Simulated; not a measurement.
# Ru2N2, PBE: a self-consistent calculation at fixed positions

Program: an electronic-structure code (development build), plane waves with its own PAW datasets. The cell is a known structure type with other elements put in, at an estimated volume. It was generated, and needn't be a real material.

## Input

Lengths are in Å, energies in eV and positions fractional. Keys for the starting density, mixing and convergence are left out.

```yaml
crystal:
  lattice:
    - [4.22279246, 2.11139623, 2.11139623]
    - [2.11139623, 4.22279246, 2.11139623]
    - [2.11139623, 2.11139623, 4.22279246]
  atoms:
    - { symbol: Ru, position: [0.0, 0.0, 0.0], spin: 2.0 }
    - { symbol: Ru, position: [0.5, 0.5, 0.5], spin: 2.0 }
    - { symbol: "N", position: [0.25, 0.25, 0.25] }
    - { symbol: "N", position: [0.75, 0.75, 0.75] }
kpoints:
  mp_grid: { grid: [7, 7, 7], shift: [0.5, 0.5, 0.5] }
magnetization:
  spin_polarized: true
scf:
  occupations: { method: fermi_dirac }
hamiltonian:
  pseudopotentials: { kind: paw }
  xc: pbe
basis:
  ecutwfc: 420
```

## Result

- Free energy: -12521.6396 eV per cell, -3130.4099 eV per atom (its zero depends on the PAW datasets)
- Energy extrapolated to zero smearing: -12521.5511 eV per cell
- Valence electrons: 42
- k-points at the start of the run: 44
- Spin: collinear
- Total spin moment of the cell: about 1.0 μB

Electrons near each atom are the smooth valence density's integral over a sphere (radii in Å: Ru 1.40, N 1.02). The spheres may overlap, only waves up to 11 Å⁻¹ are summed, and the values aren't ionic charges. The spin moments are the program's own, from other spheres that don't overlap.

| Atom | Electrons | Spin moment, μB |
|---|---|---|
| Ru 1 | 15.64 | 0.33 |
| Ru 2 | 15.64 | 0.33 |
| N 3 | 5.04 | 0.07 |
| N 4 | 5.04 | 0.07 |

Long-wave Fourier components of the smooth valence density, as its integral over the cell times exp(-iG·r), in electrons:

| h k l | d, Å | Re | Im |
|---|---|---|---|
| 2 2 2 | 2.438 | 10.0 | 0.00 |
| 0 1 1 | 2.438 | 10.0 | 0.00 |
| 1 0 1 | 2.438 | 10.0 | 0.00 |
| 1 1 0 | 2.438 | 10.0 | 0.00 |
| 1 2 1 | 2.111 | 17.1 | 0.00 |
| 2 1 1 | 2.111 | 17.1 | 0.00 |
| 1 1 2 | 2.111 | 17.1 | 0.00 |
| 3 3 2 | 1.493 | 8.24 | 0.00 |
| 0 1 -1 | 1.493 | 8.24 | 0.00 |
| 1 0 -1 | 1.493 | 8.24 | 0.00 |
| 1 -1 0 | 1.493 | 8.24 | 0.00 |
| 2 3 3 | 1.493 | 8.24 | 0.00 |
| 3 2 3 | 1.493 | 8.24 | 0.00 |
| 0 2 0 | 1.273 | 2.41 | 0.00 |

This state isn't known to be the ground state.
